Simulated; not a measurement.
# HfLi2F5, PBE: a self-consistent calculation at fixed positions

Program: an electronic-structure code (development build), plane waves with its own PAW datasets. The cell is a crystal's, with a point defect. It was generated, and needn't be a real material.

## Input

Lengths are in Å, energies in eV and positions fractional. Keys for the starting density, mixing and convergence are left out.

```yaml
crystal:
  lattice:
    - [2.471084, 4.393734, 0.005629]
    - [-2.538712, 4.432779, 0.109937]
    - [-0.097391, 0.062298, 4.570764]
  atoms:
    - { symbol: Hf, position: [0.98894, 0.030891, 0.962086] }
    - { symbol: Li, position: [0.260075, 0.367167, 0.462724] }
    - { symbol: Li, position: [0.653235, 0.675658, 0.567293] }
    - { symbol: F, position: [0.692136, 0.985896, 0.282447] }
    - { symbol: F, position: [0.357169, 0.730231, 0.268831] }
    - { symbol: F, position: [0.670488, 0.36587, 0.755049] }
    - { symbol: F, position: [0.337417, 0.985525, 0.76578] }
    - { symbol: F, position: [0.014265, 0.70258, 0.756261] }
kpoints:
  mp_grid: { grid: [4, 4, 4], shift: [0.0, 0.0, 0.0] }
magnetization:
  spin_polarized: false
scf:
  occupations: { method: fermi_dirac }
  lower_state_search: "off"
hamiltonian:
  pseudopotentials: { kind: paw }
  xc: pbe
total_charge: 1
basis:
  ecutwfc: 420
```

## Result

- Free energy: -20189.7905 eV per cell, -2523.7238 eV per atom (its zero depends on the PAW datasets)
- Energy extrapolated to zero smearing: -20189.7905 eV per cell
- Valence electrons: 66
- k-points at the start of the run: 36
- Spin: not polarised

Electrons near each atom are the smooth valence density's integral over a sphere (radii in Å: Hf 1.40, Li 1.40, F 0.96). The spheres may overlap, only waves up to 11 Å⁻¹ are summed, and the values aren't ionic charges.

| Atom | Electrons |
|---|---|
| Hf 1 | 24.53 |
| Li 2 | 2.53 |
| Li 3 | 4.13 |
| F 4 | 6.68 |
| F 5 | 6.69 |
| F 6 | 6.81 |
| F 7 | 6.79 |
| F 8 | 6.75 |

Long-wave Fourier components of the smooth valence density, as its integral over the cell times exp(-iG·r), in electrons:

| h k l | d, Å | Re | Im |
|---|---|---|---|
| 0 0 1 | 4.567 | 15.3 | 11.8 |
| 1 1 0 | 4.412 | 22.8 | -1.36 |
| 0 1 0 | 4.382 | 23.8 | 5.35 |
| 1 0 0 | 4.327 | 12.7 | 1.64 |
| 0 1 1 | 3.243 | 22.9 | -4.86 |
| 1 1 1 | 3.215 | 23.8 | 0.59 |
| 1 0 -1 | 3.178 | 19.3 | -8.69 |
| 1 1 -1 | 3.132 | 14.5 | -6.44 |
| 1 0 1 | 3.105 | 18.6 | 10.0 |
| 0 1 -1 | 3.086 | 13.8 | -3.48 |
| 1 2 0 | 2.552 | 7.44 | -6.03 |
| 2 1 0 | 2.520 | 5.75 | 9.04 |
| 1 -1 0 | 2.503 | 6.52 | 0.28 |
| 0 0 2 | 2.283 | -7.09 | 10.4 |

This state isn't known to be the ground state.
